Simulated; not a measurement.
# Mn2, PBE with spin-orbit coupling: a self-consistent calculation at fixed positions

Program: an electronic-structure code (development build), plane waves with its own PAW datasets. The cell is a known structure type with other elements put in, at an estimated volume. It was generated, and needn't be a real material.

## Input

Lengths are in Å, energies in eV and positions fractional. Keys for the starting density, mixing and convergence are left out.

```yaml
crystal:
  lattice:
    - [2.61717669, -0.08172945, -0.06438829]
    - [-1.2458523, 2.34950199, 0.07711469]
    - [-0.03726741, 0.09262003, 4.28067997]
  atoms:
    - { symbol: Mn, position: [0.330328736, 0.671348554, 0.25637337], spin: 2.87, spin_axis: [0.0, 0.0, 1.0] }
    - { symbol: Mn, position: [0.699716338, 0.363361066, 0.738386219], spin: 2.87, spin_axis: [0.355, 0.0, -0.93487] }
kpoints:
  mp_grid: { grid: [8, 8, 4], shift: [0.0, 0.0, 0.5] }
magnetization:
  noncollinear: true
  spin_orbit: true
scf:
  occupations: { method: gaussian, width: 0.0833 }
hamiltonian:
  pseudopotentials: { kind: paw_fr }
  xc: pbe
basis:
  ecutwfc: 420
```

## Result

The moments were held by a constraint that the input above leaves out: spin_locking {"lock_directions": true}.

- Free energy: -7797.4729 eV per cell, -3898.7365 eV per atom (its zero depends on the PAW datasets)
- Energy extrapolated to zero smearing: -7797.4693 eV per cell
- Valence electrons: 30
- k-points at the start of the run: 256
- Spin: spinor wavefunctions
- Total spin moment of the cell: about (0.6, 0.0, 0.1) μB

Electrons near each atom are the smooth valence density's integral over a sphere (radii in Å: Mn 1.40). The spheres may overlap, only waves up to 11 Å⁻¹ are summed, and the values aren't ionic charges. The spin moments are the program's own, under a smooth weight round each atom that overlaps its neighbours', so an atom can show some of a neighbour's spin and they needn't add up to the total.

| Atom | Electrons | Spin moment (x, y, z), μB |
|---|---|---|
| Mn 1 | 14.67 | 0.01, 0.00, 1.55 |
| Mn 2 | 14.67 | 0.56, 0.00, -1.45 |

Long-wave Fourier components of the smooth valence density, as its integral over the cell times exp(-iG·r), in electrons:

| h k l | d, Å | Re | Im |
|---|---|---|---|
| 0 0 1 | 4.276 | -1.40 | -0.02 |
| 0 1 0 | 2.308 | -9.62 | 1.05 |
| 1 -1 0 | 2.280 | -8.92 | -0.13 |
| 1 0 0 | 2.274 | -6.67 | 0.63 |
| 0 0 2 | 2.138 | -15.8 | -0.52 |
| 0 1 1 | 2.067 | 13.1 | -1.21 |
| 1 -1 -1 | 2.055 | -12.5 | 0.02 |
| 1 0 -1 | 2.015 | 14.0 | -1.55 |
| 1 0 1 | 2.000 | -13.2 | 1.03 |
| 0 1 -1 | 1.997 | -11.6 | 1.47 |
| 1 -1 1 | 1.972 | 12.8 | 0.40 |
| 0 1 2 | 1.601 | 5.36 | -0.41 |
| 1 -1 -2 | 1.600 | 7.08 | -0.13 |
| 1 0 -2 | 1.565 | 3.24 | -0.41 |
